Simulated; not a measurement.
# H8S4, r2SCAN: a self-consistent calculation at fixed positions

Program: an electronic-structure code (development build), plane waves with its own PAW datasets. The cell is a crystal's, with a point defect. It was generated, and needn't be a real material. It carries a charge of -1 e.

## Input

Lengths are in Å, energies in eV and positions fractional. Keys for the starting density, mixing and convergence are left out.

```yaml
crystal:
  lattice:
    - [-5.665383, -0.013063, -0.025626]
    - [0.025626, -0.002008, 5.828427]
    - [2.858567, 5.742851, 2.925018]
  atoms:
    - { symbol: H, position: [0.887201, 0.167865, 0.238037] }
    - { symbol: S, position: [0.369277, 0.619005, 0.279222] }
    - { symbol: H, position: [0.614582, 0.932134, 0.742402] }
    - { symbol: H, position: [0.146464, 0.358595, 0.747832] }
    - { symbol: H, position: [0.666006, 0.291468, 0.762486] }
    - { symbol: H, position: [0.107028, 0.83724, 0.724178] }
    - { symbol: H, position: [0.889753, 0.597357, 0.247806] }
    - { symbol: H, position: [0.413348, 0.119232, 0.305356] }
    - { symbol: S, position: [0.946999, 0.987948, 0.000574] }
    - { symbol: S, position: [0.466548, 0.489062, 0.92653] }
    - { symbol: H, position: [0.781649, 0.748398, 0.520807] }
    - { symbol: S, position: [0.283716, 0.254835, 0.511072] }
kpoints:
  mp_grid: { grid: [4, 4, 3], shift: [0.5, 0.0, 0.0] }
magnetization:
  spin_polarized: false
scf:
  occupations: { method: fermi_dirac }
  lower_state_search: "off"
hamiltonian:
  pseudopotentials: { kind: paw }
  xc: r2scan
total_charge: -1
basis:
  ecutwfc: 500
```

## Result

- Free energy: -3732.3882 eV per cell, -311.0323 eV per atom (its zero depends on the PAW datasets)
- Energy extrapolated to zero smearing: -3732.3067 eV per cell
- Valence electrons: 33
- k-points at the start of the run: 24
- Spin: not polarised

Electrons near each atom are the smooth valence density's integral over a sphere (radii in Å: H 0.66, S 1.32). The spheres may overlap, only waves up to 11 Å⁻¹ are summed, and the values aren't ionic charges.

| Atom | Electrons |
|---|---|
| H 1 | 0.42 |
| S 2 | 5.05 |
| H 3 | 0.44 |
| H 4 | 0.44 |
| H 5 | 0.48 |
| H 6 | 0.44 |
| H 7 | 0.44 |
| H 8 | 0.43 |
| S 9 | 4.94 |
| S 10 | 4.88 |
| H 11 | 0.44 |
| S 12 | 5.01 |

Long-wave Fourier components of the smooth valence density, as the integral over the cell of the density times exp(-iG·r), in electrons:

| h k l | d, Å | Re | Im |
|---|---|---|---|
| 0 0 1 | 5.737 | 2.24 | -1.24 |
| 0 1 0 | 5.198 | -2.69 | -1.66 |
| 0 1 1 | 5.195 | 3.75 | 4.31 |
| 1 0 -1 | 5.089 | 3.79 | 4.50 |
| 1 0 0 | 5.071 | -3.24 | -5.41 |
| 1 -1 -1 | 4.080 | -0.08 | 0.15 |
| 1 1 0 | 4.044 | 5.69 | 4.43 |
| 1 -1 -2 | 3.330 | 10.2 | -3.62 |
| 1 -1 0 | 3.321 | 8.25 | 2.97 |
| 1 1 -1 | 3.312 | 9.36 | 2.33 |
| 1 1 1 | 3.300 | 7.33 | -0.27 |
| 0 1 -1 | 3.199 | -1.27 | 0.79 |
| 0 1 2 | 3.197 | 2.21 | -5.80 |
| 1 0 -2 | 3.177 | 0.61 | 3.14 |

This state isn't known to be the ground state.
